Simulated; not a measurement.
# Ni2As2, r2SCAN: a self-consistent calculation at fixed positions

Program: an electronic-structure code (development build), plane waves with its own PAW datasets. The cell is a known structure type with other elements put in, at an estimated volume. It was generated, and needn't be a real material.

## Input

Lengths are in Å, energies in eV and positions fractional. Keys for the starting density, mixing and convergence are left out.

```yaml
crystal:
  lattice:
    - [4.99856295, 2.49928148, 2.49928148]
    - [2.49928148, 4.99856295, 2.49928148]
    - [2.49928148, 2.49928148, 4.99856295]
  atoms:
    - { symbol: Ni, position: [0.0, 0.0, 0.0], spin: 3.0 }
    - { symbol: Ni, position: [0.5, 0.5, 0.5], spin: 3.0 }
    - { symbol: As, position: [0.25, 0.25, 0.25] }
    - { symbol: As, position: [0.75, 0.75, 0.75] }
kpoints:
  mp_grid: { grid: [6, 6, 6], shift: [0.0, 0.0, 0.0] }
magnetization:
  spin_polarized: true
scf:
  occupations: { method: fermi_dirac }
hamiltonian:
  pseudopotentials: { kind: paw }
  xc: r2scan
basis:
  ecutwfc: 500
```

## Result

- Free energy: -21419.7298 eV per cell, -5354.9325 eV per atom (its zero depends on the PAW datasets)
- Energy extrapolated to zero smearing: -21419.6865 eV per cell
- Valence electrons: 66
- k-points at the start of the run: 32
- Spin: collinear, with every site's spin moment under 0.01 μB

Electrons near each atom are the smooth valence density's integral over a sphere (radii in Å: Ni 1.38, As 1.40). The spheres may overlap, only waves up to 11 Å⁻¹ are summed, and the values aren't ionic charges.

| Atom | Electrons |
|---|---|
| Ni 1 | 17.71 |
| Ni 2 | 17.71 |
| As 3 | 14.15 |
| As 4 | 14.15 |

Long-wave Fourier components of the smooth valence density, as the integral over the cell of the density times exp(-iG·r), in electrons:

| h k l | d, Å | Re | Im |
|---|---|---|---|
| 2 2 2 | 2.886 | 7.18 | 0.00 |
| 0 1 1 | 2.886 | 7.19 | 0.00 |
| 1 0 1 | 2.886 | 7.19 | 0.00 |
| 1 1 0 | 2.886 | 7.19 | 0.00 |
| 1 2 1 | 2.499 | 42.1 | 0.00 |
| 1 1 2 | 2.499 | 42.1 | 0.00 |
| 2 1 1 | 2.499 | 42.1 | 0.00 |
| 2 3 3 | 1.767 | 31.3 | 0.00 |
| 3 3 2 | 1.767 | 31.3 | 0.00 |
| 3 2 3 | 1.767 | 31.3 | 0.00 |
| 1 -1 0 | 1.767 | 31.3 | 0.00 |
| 0 1 -1 | 1.767 | 31.3 | 0.00 |
| 1 0 -1 | 1.767 | 31.3 | 0.00 |
| 3 4 3 | 1.507 | 5.58 | 0.00 |

This state isn't known to be the ground state.
